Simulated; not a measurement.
# ZnPd, r2SCAN: a self-consistent calculation at fixed positions

Program: an electronic-structure code (development build), plane waves with its own PAW datasets. The cell is a known structure type with other elements put in, at an estimated volume. It was generated, and needn't be a real material.

## Input

Lengths are in Å, energies in eV and positions fractional. Keys for the starting density, mixing and convergence are left out.

```yaml
crystal:
  lattice:
    - [2.722535, 0.0, 0.0]
    - [0.0, 2.722535, 0.0]
    - [0.0, 0.0, 3.265135]
  atoms:
    - { symbol: Zn, position: [0.0, 0.0, 0.0] }
    - { symbol: Pd, position: [0.5, 0.5, 0.5] }
kpoints:
  mp_grid: { grid: [7, 7, 6], shift: [0.0, 0.0, 0.0] }
magnetization:
  spin_polarized: false
scf:
  occupations: { method: fermi_dirac }
  lower_state_search: "off"
hamiltonian:
  pseudopotentials: { kind: paw }
  xc: r2scan
basis:
  ecutwfc: 500
```

## Result

- Free energy: -10312.2877 eV per cell, -5156.1439 eV per atom (its zero depends on the PAW datasets)
- Energy extrapolated to zero smearing: -10312.2796 eV per cell
- Valence electrons: 30
- k-points at the start of the run: 40
- Spin: not polarised

Electrons near each atom are the smooth valence density's integral over a sphere (radii in Å: Zn 1.40, Pd 1.40). The spheres may overlap, only waves up to 11 Å⁻¹ are summed, and the values aren't ionic charges.

| Atom | Electrons |
|---|---|
| Zn 1 | 11.92 |
| Pd 2 | 17.77 |

Long-wave Fourier components of the smooth valence density, as its integral over the cell times exp(-iG·r), in electrons:

| h k l | d, Å | Re | Im |
|---|---|---|---|
| 0 0 1 | 3.265 | -3.60 | 0.00 |
| 0 1 0 | 2.723 | -2.75 | 0.00 |
| 1 0 0 | 2.723 | -2.75 | 0.00 |
| 0 1 1 | 2.091 | 14.5 | 0.00 |
| 0 1 -1 | 2.091 | 14.5 | 0.00 |
| 1 0 1 | 2.091 | 14.5 | 0.00 |
| 1 0 -1 | 2.091 | 14.5 | 0.00 |
| 1 1 0 | 1.925 | 13.2 | 0.00 |
| 1 -1 0 | 1.925 | 13.2 | 0.00 |
| 1 1 1 | 1.658 | 0.09 | 0.00 |
| 1 1 -1 | 1.658 | 0.09 | 0.00 |
| 1 -1 1 | 1.658 | 0.09 | 0.00 |
| 1 -1 -1 | 1.658 | 0.09 | 0.00 |
| 0 0 2 | 1.633 | 10.4 | 0.00 |

This state isn't known to be the ground state.
